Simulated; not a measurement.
# Cd2P2S6, a composed functional: a self-consistent calculation at fixed positions

Program: an electronic-structure code (development build), plane waves with its own PAW datasets. The cell matches entry 2101404 of the Crystallography Open Database, at 1.047 times its volume per atom.

## Input

Lengths are in Å, energies in eV and positions fractional. Keys for the starting density, mixing and convergence are left out.

```yaml
crystal:
  lattice:
    - [3.160039, 5.473347, 0.0]
    - [-3.160039, 5.473347, 0.0]
    - [-3.160039, 1.824445, 6.596958]
  atoms:
    - { symbol: Cd, position: [0.3291, 0.3418, 0.9873] }
    - { symbol: Cd, position: [0.67128, 0.65744, 0.01394] }
    - { symbol: P, position: [0.0567, 0.8866, 0.17] }
    - { symbol: P, position: [0.9424, 0.1152, 0.8271] }
    - { symbol: S, position: [0.7651, 0.1362, 0.2603] }
    - { symbol: S, position: [0.0987, 0.5048, 0.2603] }
    - { symbol: S, position: [0.3965, 0.8384, 0.2603] }
    - { symbol: S, position: [0.2303, 0.8648, 0.7413] }
    - { symbol: S, position: [0.9049, 0.489, 0.7413] }
    - { symbol: S, position: [0.6061, 0.1636, 0.7413] }
kpoints:
  mp_grid: { grid: [4, 4, 3], shift: [0.0, 0.5, 0.0] }
magnetization:
  spin_polarized: false
scf:
  occupations: { method: gaussian, width: 0.0955 }
  lower_state_search: "off"
hamiltonian:
  pseudopotentials: { kind: paw }
  xc: { exchange: slater, correlation: vwn5 }
total_charge: -1
basis:
  ecutwfc: 420
```

## Result

- Free energy: -22903.2302 eV per cell, -2290.3230 eV per atom (its zero depends on the PAW datasets)
- Energy extrapolated to zero smearing: -22903.2186 eV per cell
- Valence electrons: 87
- k-points at the start of the run: 24
- Spin: not polarised

Electrons near each atom are the smooth valence density's integral over a sphere (radii in Å: Cd 1.40, P 1.39, S 1.32). The spheres may overlap, only waves up to 11 Å⁻¹ are summed, and the values aren't ionic charges.

| Atom | Electrons |
|---|---|
| Cd 1 | 18.71 |
| Cd 2 | 18.71 |
| P 3 | 5.30 |
| P 4 | 5.43 |
| S 5 | 5.37 |
| S 6 | 5.37 |
| S 7 | 5.37 |
| S 8 | 5.40 |
| S 9 | 5.40 |
| S 10 | 5.40 |

Long-wave Fourier components of the smooth valence density, as its integral over the cell times exp(-iG·r), in electrons:

| h k l | d, Å | Re | Im |
|---|---|---|---|
| 0 0 1 | 6.597 | 38.0 | -0.11 |
| 1 1 0 | 5.275 | -8.66 | -0.03 |
| 0 1 1 | 5.275 | -8.66 | 0.04 |
| 1 0 0 | 5.275 | -8.66 | 0.03 |
| 0 1 0 | 4.790 | -12.0 | -0.29 |
| 1 0 -1 | 4.790 | -12.0 | -0.30 |
| 1 1 1 | 4.790 | -12.0 | 0.30 |
| 1 1 -1 | 3.670 | -12.8 | -0.26 |
| 0 1 2 | 3.670 | -12.8 | 0.27 |
| 1 0 1 | 3.670 | -12.8 | 0.26 |
| 0 0 2 | 3.299 | 8.14 | -0.08 |
| 0 1 -1 | 3.207 | -19.0 | -0.09 |
| 1 0 -2 | 3.207 | -19.0 | -0.09 |
| 1 1 2 | 3.207 | -19.0 | 0.09 |

This state isn't known to be the ground state.
